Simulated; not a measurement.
# O4Bi2K2, PBE: a self-consistent calculation at fixed positions

Program: an electronic-structure code (development build), plane waves with its own PAW datasets. The cell is strained, with displaced atoms. It was generated, and needn't be a real material.

## Input

Lengths are in Å, energies in eV and positions fractional. Keys for the starting density, mixing and convergence are left out.

```yaml
crystal:
  lattice:
    - [3.827575, 3.81651, 0.113909]
    - [3.938768, -3.926689, 0.036788]
    - [3.296499, -0.095931, -4.731866]
  atoms:
    - { symbol: O, position: [0.532817, 0.899404, 0.725938] }
    - { symbol: O, position: [0.092916, 0.462835, 0.78362] }
    - { symbol: O, position: [0.462089, 0.094797, 0.267377] }
    - { symbol: O, position: [0.907813, 0.532098, 0.235379] }
    - { symbol: Bi, position: [0.14098, 0.852864, 0.753106] }
    - { symbol: Bi, position: [0.855753, 0.139786, 0.251914] }
    - { symbol: K, position: [0.617773, 0.378946, 0.752391] }
    - { symbol: K, position: [0.379131, 0.623811, 0.244728] }
kpoints:
  mp_grid: { grid: [4, 4, 4], shift: [0.5, 0.0, 0.0] }
magnetization:
  spin_polarized: false
scf:
  occupations: { method: methfessel_paxton, width: 0.0122 }
  lower_state_search: "off"
hamiltonian:
  pseudopotentials: { kind: paw }
  xc: pbe
basis:
  ecutwfc: 420
```

## Result

- Free energy: -30138.1768 eV per cell, -3767.2721 eV per atom (its zero depends on the PAW datasets)
- Energy extrapolated to zero smearing: -30138.1768 eV per cell
- Valence electrons: 72
- k-points at the start of the run: 32
- Spin: not polarised

Electrons near each atom are the smooth valence density's integral over a sphere (radii in Å: O 0.95, Bi 1.40, K 1.40). The spheres may overlap, only waves up to 11 Å⁻¹ are summed, and the values aren't ionic charges.

| Atom | Electrons |
|---|---|
| O 1 | 5.64 |
| O 2 | 5.62 |
| O 3 | 5.62 |
| O 4 | 5.60 |
| Bi 5 | 12.86 |
| Bi 6 | 12.81 |
| K 7 | 7.95 |
| K 8 | 7.94 |

Long-wave Fourier components of the smooth valence density, as the integral over the cell of the density times exp(-iG·r), in electrons:

| h k l | d, Å | Re | Im |
|---|---|---|---|
| 0 1 0 | 4.988 | 2.22 | 0.40 |
| 1 0 0 | 4.929 | 2.34 | -0.14 |
| 0 0 1 | 4.794 | 0.64 | -0.14 |
| 0 1 1 | 4.627 | -14.5 | -0.44 |
| 1 0 1 | 4.476 | 13.6 | -0.75 |
| 1 -1 0 | 3.870 | -17.7 | 0.21 |
| 1 1 1 | 3.844 | 0.06 | 0.54 |
| 1 1 0 | 3.229 | 9.83 | 0.15 |
| 1 -1 -1 | 3.042 | -12.7 | -0.09 |
| 1 -1 1 | 2.981 | 12.1 | 0.30 |
| 1 0 -1 | 2.894 | -5.89 | -0.53 |
| 0 1 -1 | 2.878 | 5.78 | 0.33 |
| 1 1 2 | 2.812 | -10.7 | -0.40 |
| 0 2 1 | 2.771 | -34.3 | -0.75 |

This state isn't known to be the ground state.
